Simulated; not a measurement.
# Al2O2Cl2, r2SCAN: a self-consistent calculation at fixed positions

Program: an electronic-structure code (development build), plane waves with its own PAW datasets. The cell is a slab in vacuum. It was generated, and needn't be a real material.

## Input

Lengths are in Å, energies in eV and positions fractional. Keys for the starting density, mixing and convergence are left out.

```yaml
crystal:
  lattice:
    - [7.851419, 0.0, 0.0]
    - [0.007064, 3.656863, 0.0]
    - [0.0, 0.0, 19.20807631]
  atoms:
    - { symbol: Al, position: [0.091944, 0.007113, 0.45992819] }
    - { symbol: Al, position: [0.942548, 0.481298, 0.55747781] }
    - { symbol: O, position: [0.913488, 0.02934, 0.5519395] }
    - { symbol: O, position: [0.052788, 0.487602, 0.45808854] }
    - { symbol: Cl, position: [0.318038, 0.985417, 0.53738701] }
    - { symbol: Cl, position: [0.694744, 0.548943, 0.44252219] }
kpoints:
  mp_grid: { grid: [3, 5, 1], shift: [0.0, 0.5, 0.0] }
magnetization:
  spin_polarized: false
scf:
  occupations: { method: fermi_dirac, width: 0.1405 }
  lower_state_search: "off"
hamiltonian:
  pseudopotentials: { kind: paw }
  xc: r2scan
efield:
  axis: 3
  dipole_correction: true
  amplitude: 0.293
basis:
  ecutwfc: 500
```

## Result

- Free energy: -4388.2675 eV per cell, -731.3779 eV per atom (its zero depends on the PAW datasets)
- Energy extrapolated to zero smearing: -4388.2183 eV per cell
- Valence electrons: 32
- k-points at the start of the run: 8
- Spin: not polarised

Electrons near each atom are the smooth valence density's integral over a sphere (radii in Å: Al 1.40, O 0.95, Cl 1.28). The spheres may overlap, only waves up to 11 Å⁻¹ are summed, and the values aren't ionic charges.

| Atom | Electrons |
|---|---|
| Al 1 | 2.54 |
| Al 2 | 2.69 |
| O 3 | 5.75 |
| O 4 | 5.77 |
| Cl 5 | 6.19 |
| Cl 6 | 6.09 |

Long-wave Fourier components of the smooth valence density, as the integral over the cell of the density times exp(-iG·r), in electrons:

| h k l | d, Å | Re | Im |
|---|---|---|---|
| 0 0 1 | 19.208 | -30.1 | -0.29 |
| 0 0 2 | 9.604 | 24.7 | 0.46 |
| 1 0 0 | 7.851 | 9.13 | 1.07 |
| 1 0 1 | 7.268 | -6.94 | -0.14 |
| 1 0 -1 | 7.268 | -10.3 | -1.28 |
| 0 0 3 | 6.403 | -17.2 | -0.45 |
| 1 0 2 | 6.079 | 4.29 | -1.12 |
| 1 0 -2 | 6.079 | 10.2 | 0.64 |
| 1 0 3 | 4.962 | -1.71 | 2.25 |
| 1 0 -3 | 4.962 | -8.73 | 0.65 |
| 0 0 4 | 4.802 | 9.25 | 0.27 |
| 1 0 4 | 4.097 | -0.42 | -2.88 |
| 1 0 -4 | 4.097 | 6.31 | -2.20 |
| 2 0 0 | 3.926 | 0.59 | 1.69 |

This state isn't known to be the ground state.
